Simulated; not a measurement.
# Sr4Pd4Al2, PBE: a self-consistent calculation at fixed positions

Program: an electronic-structure code (development build), plane waves with its own PAW datasets. The cell is disordered. It was generated, and needn't be a real material.

## Input

Lengths are in Å, energies in eV and positions fractional. Keys for the starting density, mixing and convergence are left out.

```yaml
crystal:
  lattice:
    - [6.179214, -0.056648, 0.412362]
    - [-0.215272, 6.999419, 0.88793]
    - [0.767854, -0.816731, 6.399528]
  atoms:
    - { symbol: Sr, position: [0.074468, 0.076482, 0.299614] }
    - { symbol: Sr, position: [0.394966, 0.715497, 0.973366] }
    - { symbol: Sr, position: [0.87392, 0.518414, 0.152207] }
    - { symbol: Sr, position: [0.431431, 0.338816, 0.549176] }
    - { symbol: Pd, position: [0.51676, 0.767622, 0.417093] }
    - { symbol: Pd, position: [0.099215, 0.66873, 0.625928] }
    - { symbol: Pd, position: [0.051291, 0.007064, 0.832171] }
    - { symbol: Pd, position: [0.884775, 0.32676, 0.688404] }
    - { symbol: Al, position: [0.50678, 0.301819, 0.995619] }
    - { symbol: Al, position: [0.670735, 0.997426, 0.684528] }
kpoints:
  mp_grid: { grid: [3, 3, 3], shift: [0.5, 0.5, 0.0] }
magnetization:
  spin_polarized: false
scf:
  occupations: { method: gaussian, width: 0.0157 }
  lower_state_search: "off"
hamiltonian:
  pseudopotentials: { kind: paw }
  xc: pbe
basis:
  ecutwfc: 420
```

## Result

- Free energy: -43144.3312 eV per cell, -4314.4331 eV per atom (its zero depends on the PAW datasets)
- Energy extrapolated to zero smearing: -43144.3304 eV per cell
- Valence electrons: 118
- k-points at the start of the run: 14
- Spin: not polarised

Electrons near each atom are the smooth valence density's integral over a sphere (radii in Å: Sr 1.40, Pd 1.40, Al 1.40). The spheres may overlap, only waves up to 11 Å⁻¹ are summed, and the values aren't ionic charges.

| Atom | Electrons |
|---|---|
| Sr 1 | 8.04 |
| Sr 2 | 8.09 |
| Sr 3 | 8.04 |
| Sr 4 | 8.10 |
| Pd 5 | 17.16 |
| Pd 6 | 17.13 |
| Pd 7 | 17.14 |
| Pd 8 | 17.24 |
| Al 9 | 1.92 |
| Al 10 | 1.95 |

Long-wave Fourier components of the smooth valence density, as its integral over the cell times exp(-iG·r), in electrons:

| h k l | d, Å | Re | Im |
|---|---|---|---|
| 0 1 0 | 7.055 | -2.98 | 11.6 |
| 0 0 1 | 6.385 | -20.0 | 24.4 |
| 1 0 0 | 6.084 | 20.5 | -6.32 |
| 1 0 1 | 4.877 | 10.8 | 26.4 |
| 0 1 1 | 4.738 | 18.3 | -5.03 |
| 0 1 -1 | 4.731 | -0.39 | -5.76 |
| 1 -1 0 | 4.679 | -8.03 | 6.88 |
| 1 1 0 | 4.539 | 20.4 | -23.9 |
| 1 -1 1 | 4.057 | 15.1 | -19.3 |
| 1 0 -1 | 4.047 | 3.78 | -24.3 |
| 1 1 1 | 3.968 | -2.20 | 13.3 |
| 1 -1 -1 | 3.544 | 4.11 | 3.65 |
| 0 2 0 | 3.528 | -12.7 | -1.22 |
| 1 1 -1 | 3.479 | 15.0 | -21.0 |

This state isn't known to be the ground state.
